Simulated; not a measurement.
# O6PtNa2H6, LDA: a self-consistent calculation at fixed positions

Program: an electronic-structure code (development build), plane waves with its own PAW datasets. The cell is a known structure type with other elements put in, at an estimated volume, with no exact symmetry. It was generated, and needn't be a real material.

## Input

Lengths are in Å, energies in eV and positions fractional. Keys for the starting density, mixing and convergence are left out.

```yaml
crystal:
  lattice:
    - [2.88205479, 5.08453415, 0.00296884]
    - [-2.89896637, 5.09429808, -0.03889244]
    - [0.03413568, -0.01691359, 4.74350592]
  atoms:
    - { symbol: O, position: [0.295244, 0.728781, 0.255426] }
    - { symbol: O, position: [0.978441, 0.297279, 0.253733] }
    - { symbol: O, position: [0.722492, 0.981199, 0.255964] }
    - { symbol: O, position: [0.699394, 0.269527, 0.746353] }
    - { symbol: O, position: [0.024822, 0.700977, 0.745526] }
    - { symbol: O, position: [0.274418, 0.024094, 0.744785] }
    - { symbol: Pt, position: [0.000367, 0.004559, 0.995983] }
    - { symbol: Na, position: [0.335927, 0.331217, 0.995258] }
    - { symbol: Na, position: [0.664106, 0.667641, 0.998389] }
    - { symbol: H, position: [0.350208, 0.798629, 0.406728] }
    - { symbol: H, position: [0.854293, 0.347254, 0.404541] }
    - { symbol: H, position: [0.806995, 0.849338, 0.408355] }
    - { symbol: H, position: [0.655867, 0.194591, 0.593184] }
    - { symbol: H, position: [0.152996, 0.648472, 0.594502] }
    - { symbol: H, position: [0.199126, 0.145277, 0.59592] }
kpoints:
  mp_grid: { grid: [4, 4, 4], shift: [0.5, 0.0, 0.5] }
magnetization:
  spin_polarized: false
scf:
  occupations: { method: gaussian, width: 0.0168 }
  lower_state_search: "off"
hamiltonian:
  pseudopotentials: { kind: paw }
  xc: lda
basis:
  ecutwfc: 420
```

## Result

- Free energy: -18604.6334 eV per cell, -1240.3089 eV per atom (its zero depends on the PAW datasets)
- Energy extrapolated to zero smearing: -18604.6334 eV per cell
- Valence electrons: 78
- k-points at the start of the run: 32
- Spin: not polarised

Electrons near each atom are the smooth valence density's integral over a sphere (radii in Å: O 0.95, Pt 1.40, Na 1.40, H 0.66). The spheres may overlap, only waves up to 11 Å⁻¹ are summed, and the values aren't ionic charges.

| Atom | Electrons |
|---|---|
| O 1 | 5.81 |
| O 2 | 5.82 |
| O 3 | 5.76 |
| O 4 | 5.83 |
| O 5 | 5.80 |
| O 6 | 5.83 |
| Pt 7 | 17.21 |
| Na 8 | 8.45 |
| Na 9 | 8.41 |
| H 10 | 1.08 |
| H 11 | 1.10 |
| H 12 | 0.98 |
| H 13 | 1.11 |
| H 14 | 1.06 |
| H 15 | 1.11 |

Long-wave Fourier components of the smooth valence density, as its integral over the cell times exp(-iG·r), in electrons:

| h k l | d, Å | Re | Im |
|---|---|---|---|
| 1 1 0 | 5.089 | 13.3 | -0.20 |
| 0 1 0 | 5.034 | 13.6 | -0.64 |
| 1 0 0 | 5.019 | 12.9 | -0.23 |
| 0 0 1 | 4.743 | 25.2 | 0.67 |
| 1 1 -1 | 3.482 | 7.16 | -0.55 |
| 0 1 -1 | 3.480 | 1.97 | -0.63 |
| 1 0 1 | 3.463 | 6.60 | 0.08 |
| 1 1 1 | 3.458 | 1.69 | -0.34 |
| 1 0 -1 | 3.432 | 1.67 | -0.05 |
| 0 1 1 | 3.425 | 6.67 | -0.28 |
| 1 2 0 | 2.930 | 11.3 | -0.44 |
| 2 1 0 | 2.922 | 10.5 | -0.47 |
| 1 -1 0 | 2.890 | 10.3 | 0.21 |
| 2 2 0 | 2.545 | -5.18 | -0.09 |

This state isn't known to be the ground state.
